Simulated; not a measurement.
# NaBeH3, a composed functional: a self-consistent calculation at fixed positions

Program: an electronic-structure code (development build), plane waves with its own PAW datasets. The cell is disordered. It was generated, and needn't be a real material.

## Input

Lengths are in Å, energies in eV and positions fractional. Keys for the starting density, mixing and convergence are left out.

```yaml
crystal:
  lattice:
    - [3.147742, 0.148456, 0.457183]
    - [-0.515169, 3.888216, 0.118011]
    - [0.052127, 0.225329, 3.096379]
  atoms:
    - { symbol: Na, position: [0.378858, 0.561689, 0.897411] }
    - { symbol: Be, position: [0.761192, 0.066926, 0.388283] }
    - { symbol: H, position: [0.1502, 0.035836, 0.685232] }
    - { symbol: H, position: [0.462813, 0.057483, 0.022814] }
    - { symbol: H, position: [0.227658, 0.932152, 0.339961] }
kpoints:
  mp_grid: { grid: [6, 5, 6], shift: [0.0, 0.0, 0.5] }
magnetization:
  spin_polarized: false
scf:
  occupations: { method: fermi_dirac, width: 0.0217 }
  lower_state_search: "off"
hamiltonian:
  pseudopotentials: { kind: paw }
  xc:
    exchange: { pbe: { weight: 1.0, kappa: 0.585, mu: 0.1172 } }
    correlation: pbe
basis:
  ecutwfc: 420
```

## Result

- Free energy: -1605.2967 eV per cell, -321.0593 eV per atom (its zero depends on the PAW datasets)
- Energy extrapolated to zero smearing: -1605.2959 eV per cell
- Valence electrons: 14
- k-points at the start of the run: 90
- Spin: not polarised

Electrons near each atom are the smooth valence density's integral over a sphere (radii in Å: Na 1.40, Be 1.31, H 0.66). The spheres may overlap, only waves up to 11 Å⁻¹ are summed, and the values aren't ionic charges.

| Atom | Electrons |
|---|---|
| Na 1 | 8.60 |
| Be 2 | 1.97 |
| H 3 | 0.63 |
| H 4 | 0.68 |
| H 5 | 0.67 |

Long-wave Fourier components of the smooth valence density, as its integral over the cell times exp(-iG·r), in electrons:

| h k l | d, Å | Re | Im |
|---|---|---|---|
| 0 1 0 | 3.886 | -3.79 | 2.25 |
| 1 0 0 | 3.127 | -5.00 | -5.34 |
| 0 0 1 | 3.043 | 5.01 | 3.62 |
| 1 -1 0 | 2.561 | 2.22 | 4.67 |
| 0 1 1 | 2.541 | -5.82 | -1.91 |
| 1 0 1 | 2.397 | -1.63 | -5.38 |
| 1 1 0 | 2.328 | 5.50 | 1.51 |
| 0 1 -1 | 2.273 | -3.24 | 4.85 |
| 1 1 1 | 2.055 | 2.32 | 5.07 |
| 1 -1 1 | 2.026 | -1.77 | 5.78 |
| 1 0 -1 | 2.014 | -5.91 | -0.65 |
| 0 2 0 | 1.943 | 4.66 | -3.78 |
| 1 -1 -1 | 1.899 | 4.16 | 2.16 |
| 0 2 1 | 1.730 | 4.95 | -0.89 |

This state isn't known to be the ground state.
